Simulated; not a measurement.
# Cl6Cs2Mn2, PBEsol: a self-consistent calculation at fixed positions

Program: an electronic-structure code (development build), plane waves with its own PAW datasets. The cell is a known structure type with other elements put in, at an estimated volume. It was generated, and needn't be a real material.

## Input

Lengths are in Å, energies in eV and positions fractional. Keys for the starting density, mixing and convergence are left out.

```yaml
crystal:
  lattice:
    - [3.5905004, 6.21892579, 0.0]
    - [-3.5905004, 6.21892579, 0.0]
    - [0.0, 0.0, 5.98400176]
  atoms:
    - { symbol: Cl, position: [0.159, 0.159, 0.25] }
    - { symbol: Cl, position: [0.841, 0.318, 0.75] }
    - { symbol: Cl, position: [0.682, 0.159, 0.25] }
    - { symbol: Cl, position: [0.841, 0.841, 0.75] }
    - { symbol: Cl, position: [0.159, 0.682, 0.25] }
    - { symbol: Cl, position: [0.318, 0.841, 0.75] }
    - { symbol: Cs, position: [0.3333, 0.3334, 0.75] }
    - { symbol: Cs, position: [0.6666, 0.6667, 0.25] }
    - { symbol: Mn, position: [0.0, 0.0, 0.0] }
    - { symbol: Mn, position: [0.0, 0.0, 0.5] }
kpoints:
  mp_grid: { grid: [3, 3, 3], shift: [0.0, 0.0, 0.0] }
magnetization:
  spin_polarized: false
scf:
  occupations: { method: fermi_dirac, width: 0.0352 }
  lower_state_search: "off"
hamiltonian:
  pseudopotentials: { kind: paw }
  xc: pbesol
basis:
  ecutwfc: 420
```

## Result

- Free energy: -25284.2389 eV per cell, -2528.4239 eV per atom (its zero depends on the PAW datasets)
- Energy extrapolated to zero smearing: -25284.1980 eV per cell
- Valence electrons: 90
- k-points at the start of the run: 8
- Spin: not polarised

Electrons near each atom are the smooth valence density's integral over a sphere (radii in Å: Cl 1.28, Cs 1.40, Mn 1.40). The spheres may overlap, only waves up to 11 Å⁻¹ are summed, and the values aren't ionic charges.

| Atom | Electrons |
|---|---|
| Cl 1 | 6.19 |
| Cl 2 | 6.19 |
| Cl 3 | 6.19 |
| Cl 4 | 6.19 |
| Cl 5 | 6.19 |
| Cl 6 | 6.19 |
| Cs 7 | 6.68 |
| Cs 8 | 6.68 |
| Mn 9 | 14.27 |
| Mn 10 | 14.27 |

Long-wave Fourier components of the smooth valence density, as the integral over the cell of the density times exp(-iG·r), in electrons:

| h k l | d, Å | Re | Im |
|---|---|---|---|
| 0 1 0 | 6.219 | 28.4 | 0.00 |
| 1 0 0 | 6.219 | 28.4 | 0.00 |
| 1 1 0 | 6.219 | 28.4 | 0.00 |
| 0 1 1 | 4.312 | 1.03 | 0.00 |
| 0 1 -1 | 4.312 | -1.03 | 0.00 |
| 1 0 1 | 4.312 | 1.03 | 0.00 |
| 1 0 -1 | 4.312 | -1.03 | 0.00 |
| 1 1 1 | 4.312 | -1.04 | 0.00 |
| 1 1 -1 | 4.312 | 1.04 | 0.00 |
| 1 -1 0 | 3.591 | 22.3 | 0.01 |
| 1 2 0 | 3.591 | 22.3 | 0.00 |
| 2 1 0 | 3.591 | 22.3 | 0.00 |
| 0 2 0 | 3.110 | 7.04 | 0.00 |
| 2 0 0 | 3.110 | 7.04 | 0.00 |

This state isn't known to be the ground state. Spin polarisation was switched off, and a magnetic state may lie much lower.
